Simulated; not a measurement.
# Ba2Ti2O6, r2SCAN +U: a self-consistent calculation at fixed positions

Program: an electronic-structure code (development build), plane waves with its own PAW datasets. The cell matches entry 9015236 of the Crystallography Open Database, at 1.019 times its volume per atom.

## Input

Lengths are in Å, energies in eV and positions fractional. Keys for the starting density, mixing and convergence are left out.

```yaml
crystal:
  lattice:
    - [4.04063179, 4.02957113, 0.0]
    - [4.01855073, -4.02957113, 0.0]
    - [0.01104053, 0.01101033, 4.02956107]
  atoms:
    - { symbol: Ba, position: [0.0, 0.0, 0.0] }
    - { symbol: Ba, position: [0.5, 0.5, 0.0] }
    - { symbol: Ti, position: [0.4853, 0.0, 0.4853] }
    - { symbol: Ti, position: [0.9853, 0.5, 0.4853] }
    - { symbol: O, position: [0.0088, 0.5, 0.0185] }
    - { symbol: O, position: [0.5088, 0.0, 0.0185] }
    - { symbol: O, position: [0.26365, 0.75485, 0.5088] }
    - { symbol: O, position: [0.76365, 0.25485, 0.5088] }
    - { symbol: O, position: [0.26365, 0.24515, 0.5088] }
    - { symbol: O, position: [0.76365, 0.74515, 0.5088] }
kpoints:
  mp_grid: { grid: [3, 3, 5], shift: [0.0, 0.0, 0.0] }
magnetization:
  spin_polarized: false
scf:
  occupations: { method: fermi_dirac, width: 0.0414 }
hamiltonian:
  pseudopotentials: { kind: paw }
  xc: r2scan
  hubbard:
    projectors: all-electron-ortho-atomic
    sites: [{ species: Ti, l: d, u_eff: 2.05 }]
basis:
  ecutwfc: 500
```

## Result

- Free energy: -20364.1193 eV per cell, -2036.4119 eV per atom (its zero depends on the PAW datasets)
- Energy extrapolated to zero smearing: -20364.1193 eV per cell
- Valence electrons: 80
- k-points at the start of the run: 16
- Spin: not polarised

Electrons near each atom are the smooth valence density's integral over a sphere (radii in Å: Ba 1.40, Ti 1.40, O 0.95). The spheres may overlap, only waves up to 11 Å⁻¹ are summed, and the values aren't ionic charges.

| Atom | Electrons |
|---|---|
| Ba 1 | 7.43 |
| Ba 2 | 7.43 |
| Ti 3 | 11.74 |
| Ti 4 | 11.74 |
| O 5 | 5.75 |
| O 6 | 5.75 |
| O 7 | 5.75 |
| O 8 | 5.75 |
| O 9 | 5.75 |
| O 10 | 5.75 |

Eigenvalues of the Hubbard occupation matrices (for one spin):

- Ti 3 3d: 0.18 0.18 0.18 0.28 0.28
- Ti 4 3d: 0.18 0.18 0.18 0.28 0.28

Long-wave Fourier components of the smooth valence density, as its integral over the cell times exp(-iG·r), in electrons:

| h k l | d, Å | Re | Im |
|---|---|---|---|
| 0 0 1 | 4.030 | -17.0 | -1.69 |
| 1 -1 0 | 4.030 | -17.0 | -1.69 |
| 1 1 0 | 4.030 | -17.0 | -1.69 |
| 1 1 1 | 2.853 | 11.0 | 4.65 |
| 1 -1 1 | 2.853 | 11.0 | 4.65 |
| 2 0 0 | 2.853 | 11.0 | 4.65 |
| 1 -1 -1 | 2.845 | 11.0 | 0.00 |
| 1 1 -1 | 2.845 | 11.0 | 0.00 |
| 0 2 0 | 2.845 | 11.0 | 0.00 |
| 2 0 1 | 2.333 | 14.4 | -8.24 |
| 2 0 -1 | 2.324 | 14.4 | -2.76 |
| 0 2 1 | 2.324 | 14.4 | -2.76 |
| 0 2 -1 | 2.324 | 14.4 | 2.76 |
| 0 0 2 | 2.015 | 29.6 | -1.08 |

This state isn't known to be the ground state.
